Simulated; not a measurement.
# O6Si2Mg2, r2SCAN: a self-consistent calculation at fixed positions

Program: an electronic-structure code (development build), plane waves with its own PAW datasets. The cell is a slab in vacuum. It was generated, and needn't be a real material.

## Input

Lengths are in Å, energies in eV and positions fractional. Keys for the starting density, mixing and convergence are left out.

```yaml
crystal:
  lattice:
    - [6.10467, 0.0, 0.0]
    - [0.031486, -4.157569, 0.0]
    - [0.0, 0.0, 18.73519396]
  atoms:
    - { symbol: O, position: [0.773595, 0.983337, 0.51952594] }
    - { symbol: O, position: [0.25993, 0.176414, 0.49803481] }
    - { symbol: Si, position: [0.994982, 0.105665, 0.49724014] }
    - { symbol: Si, position: [0.500399, 0.060671, 0.49810467] }
    - { symbol: O, position: [0.552157, 0.387183, 0.54630841] }
    - { symbol: O, position: [0.062115, 0.756114, 0.45369159] }
    - { symbol: O, position: [0.449341, 0.772157, 0.46942386] }
    - { symbol: O, position: [0.95205, 0.460224, 0.53896422] }
    - { symbol: Mg, position: [0.280513, 0.622662, 0.52503156] }
    - { symbol: Mg, position: [0.745881, 0.543318, 0.46621359] }
kpoints:
  mp_grid: { grid: [3, 4, 1], shift: [0.5, 0.0, 0.0] }
magnetization:
  spin_polarized: false
scf:
  occupations: { method: fermi_dirac }
  lower_state_search: "off"
hamiltonian:
  pseudopotentials: { kind: paw }
  xc: r2scan
efield:
  axis: 3
  dipole_correction: true
basis:
  ecutwfc: 500
```

## Result

- Free energy: -8537.7469 eV per cell, -853.7747 eV per atom (its zero depends on the PAW datasets)
- Energy extrapolated to zero smearing: -8537.7256 eV per cell
- Valence electrons: 64
- k-points at the start of the run: 7
- Spin: not polarised

Electrons near each atom are the smooth valence density's integral over a sphere (radii in Å: O 0.95, Si 1.40, Mg 1.40). The spheres may overlap, only waves up to 11 Å⁻¹ are summed, and the values aren't ionic charges.

| Atom | Electrons |
|---|---|
| O 1 | 6.08 |
| O 2 | 6.18 |
| Si 3 | 7.39 |
| Si 4 | 8.93 |
| O 5 | 5.89 |
| O 6 | 5.82 |
| O 7 | 6.30 |
| O 8 | 5.85 |
| Mg 9 | 11.31 |
| Mg 10 | 9.98 |

Long-wave Fourier components of the smooth valence density, as its integral over the cell times exp(-iG·r), in electrons:

| h k l | d, Å | Re | Im |
|---|---|---|---|
| 0 0 1 | 18.735 | -62.0 | 0.37 |
| 0 0 2 | 9.368 | 56.5 | -0.74 |
| 0 0 3 | 6.245 | -48.1 | 1.10 |
| 1 0 0 | 6.104 | -1.38 | -0.23 |
| 1 0 1 | 5.804 | 1.68 | -0.55 |
| 1 0 -1 | 5.804 | 1.21 | 1.28 |
| 1 0 2 | 5.114 | -2.17 | 0.86 |
| 1 0 -2 | 5.114 | -1.03 | -2.35 |
| 0 0 4 | 4.684 | 38.2 | -1.41 |
| 1 0 3 | 4.365 | 2.86 | -0.60 |
| 1 0 -3 | 4.365 | 0.74 | 3.22 |
| 0 1 0 | 4.158 | -11.1 | 7.58 |
| 0 1 1 | 4.059 | 14.1 | -8.79 |
| 0 1 -1 | 4.059 | 7.14 | -5.86 |

This state isn't known to be the ground state.
